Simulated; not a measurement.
# KBrO3, PBE with spin-orbit coupling: a self-consistent calculation at fixed positions

Program: an electronic-structure code (development build), plane waves with its own PAW datasets. The cell is strained, with displaced atoms. It was generated, and needn't be a real material.

## Input

Lengths are in Å, energies in eV and positions fractional. Keys for the starting density, mixing and convergence are left out.

```yaml
crystal:
  lattice:
    - [4.464738, 0.070293, -0.055107]
    - [0.381568, 4.407623, -0.116358]
    - [0.261163, 0.17972, 4.377792]
  atoms:
    - { symbol: K, position: [0.966139, 0.001042, 0.968202] }
    - { symbol: Br, position: [0.50721, 0.507728, 0.513831] }
    - { symbol: O, position: [0.575385, 0.589858, 0.134511] }
    - { symbol: O, position: [0.128442, 0.604516, 0.604175] }
    - { symbol: O, position: [0.564523, 0.138988, 0.578274] }
kpoints:
  mp_grid: { grid: [4, 4, 4], shift: [0.0, 0.0, 0.0] }
magnetization:
  noncollinear: true
  spin_orbit: true
scf:
  occupations: { method: cold, width: 0.0771 }
hamiltonian:
  pseudopotentials: { kind: paw_fr }
  xc: pbe
basis:
  ecutwfc: 420
```

## Result

- Free energy: -6018.9458 eV per cell, -1203.7892 eV per atom (its zero depends on the PAW datasets)
- Energy extrapolated to zero smearing: -6018.9458 eV per cell
- Valence electrons: 34
- k-points at the start of the run: 36
- Spin: spinor wavefunctions, with every site's spin moment under 0.01 μB

Electrons near each atom are the smooth valence density's integral over a sphere (radii in Å: K 1.40, Br 1.40, O 0.95). The spheres may overlap, only waves up to 11 Å⁻¹ are summed, and the values aren't ionic charges.

| Atom | Electrons |
|---|---|
| K 1 | 7.87 |
| Br 2 | 7.86 |
| O 3 | 5.66 |
| O 4 | 5.66 |
| O 5 | 5.74 |

Long-wave Fourier components of the smooth valence density, as the integral over the cell of the density times exp(-iG·r), in electrons:

| h k l | d, Å | Re | Im |
|---|---|---|---|
| 1 0 0 | 4.438 | -3.63 | 2.29 |
| 0 1 0 | 4.402 | -2.85 | 2.23 |
| 0 0 1 | 4.384 | -3.03 | 3.46 |
| 1 1 0 | 3.297 | 8.81 | 5.95 |
| 1 0 1 | 3.193 | 8.88 | 7.19 |
| 0 1 1 | 3.130 | 7.33 | 5.13 |
| 0 1 -1 | 3.083 | 3.56 | -0.54 |
| 1 0 -1 | 3.049 | 3.43 | -0.40 |
| 1 -1 0 | 2.978 | 3.34 | 0.15 |
| 1 1 1 | 2.694 | -1.91 | -9.14 |
| 1 1 -1 | 2.579 | 12.0 | -6.40 |
| 1 -1 1 | 2.487 | 11.5 | -3.61 |
| 1 -1 -1 | 2.440 | 10.2 | 7.88 |
| 2 0 0 | 2.219 | 8.48 | -7.46 |

This state isn't known to be the ground state.
